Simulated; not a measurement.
# LuS2Rb, r2SCAN: a self-consistent calculation at fixed positions

Program: an electronic-structure code (development build), plane waves with its own PAW datasets. The cell is strained, with displaced atoms. It was generated, and needn't be a real material.

## Input

Lengths are in Å, energies in eV and positions fractional. Keys for the starting density, mixing and convergence are left out.

```yaml
crystal:
  lattice:
    - [2.060989, 3.456862, -0.151557]
    - [-1.824756, 3.320472, -0.015634]
    - [-0.338012, -2.443235, 7.935766]
  atoms:
    - { symbol: Lu, position: [0.507121, 0.516877, 0.509671] }
    - { symbol: S, position: [0.245482, 0.232297, 0.689333] }
    - { symbol: S, position: [0.758119, 0.769022, 0.304254] }
    - { symbol: Rb, position: [0.002552, 6.4e-05, 0.994691] }
kpoints:
  mp_grid: { grid: [5, 6, 3], shift: [0.5, 0.5, 0.0] }
magnetization:
  spin_polarized: false
scf:
  occupations: { method: fermi_dirac }
  lower_state_search: "off"
hamiltonian:
  pseudopotentials: { kind: paw }
  xc: r2scan
basis:
  ecutwfc: 500
```

## Result

- Free energy: -19841.5507 eV per cell, -4960.3877 eV per atom (its zero depends on the PAW datasets)
- Energy extrapolated to zero smearing: -19841.5507 eV per cell
- Valence electrons: 46
- k-points at the start of the run: 45
- Spin: not polarised

Electrons near each atom are the smooth valence density's integral over a sphere (radii in Å: Lu 1.40, S 1.32, Rb 1.40). The spheres may overlap, only waves up to 11 Å⁻¹ are summed, and the values aren't ionic charges.

| Atom | Electrons |
|---|---|
| Lu 1 | 22.82 |
| S 2 | 5.48 |
| S 3 | 5.39 |
| Rb 4 | 7.49 |

Long-wave Fourier components of the smooth valence density, as its integral over the cell times exp(-iG·r), in electrons:

| h k l | d, Å | Re | Im |
|---|---|---|---|
| 0 0 1 | 7.860 | -19.3 | 1.54 |
| 0 0 2 | 3.930 | 18.9 | -2.22 |
| 1 0 -1 | 3.398 | 16.9 | 0.25 |
| 1 0 0 | 3.386 | -13.2 | 0.72 |
| 1 1 -1 | 3.367 | -12.0 | 1.37 |
| 0 1 0 | 3.250 | -12.5 | 1.88 |
| 1 1 0 | 3.211 | 16.2 | -2.66 |
| 0 1 -1 | 3.121 | 16.4 | -0.81 |
| 1 1 -2 | 2.990 | 25.8 | -1.11 |
| 1 0 -2 | 2.906 | -9.58 | -1.79 |
| 0 1 1 | 2.899 | 25.1 | -2.57 |
| 1 0 1 | 2.885 | 25.3 | -1.65 |
| 1 1 1 | 2.691 | -9.98 | 3.45 |
| 0 1 -2 | 2.644 | -10.1 | -0.57 |

This state isn't known to be the ground state.
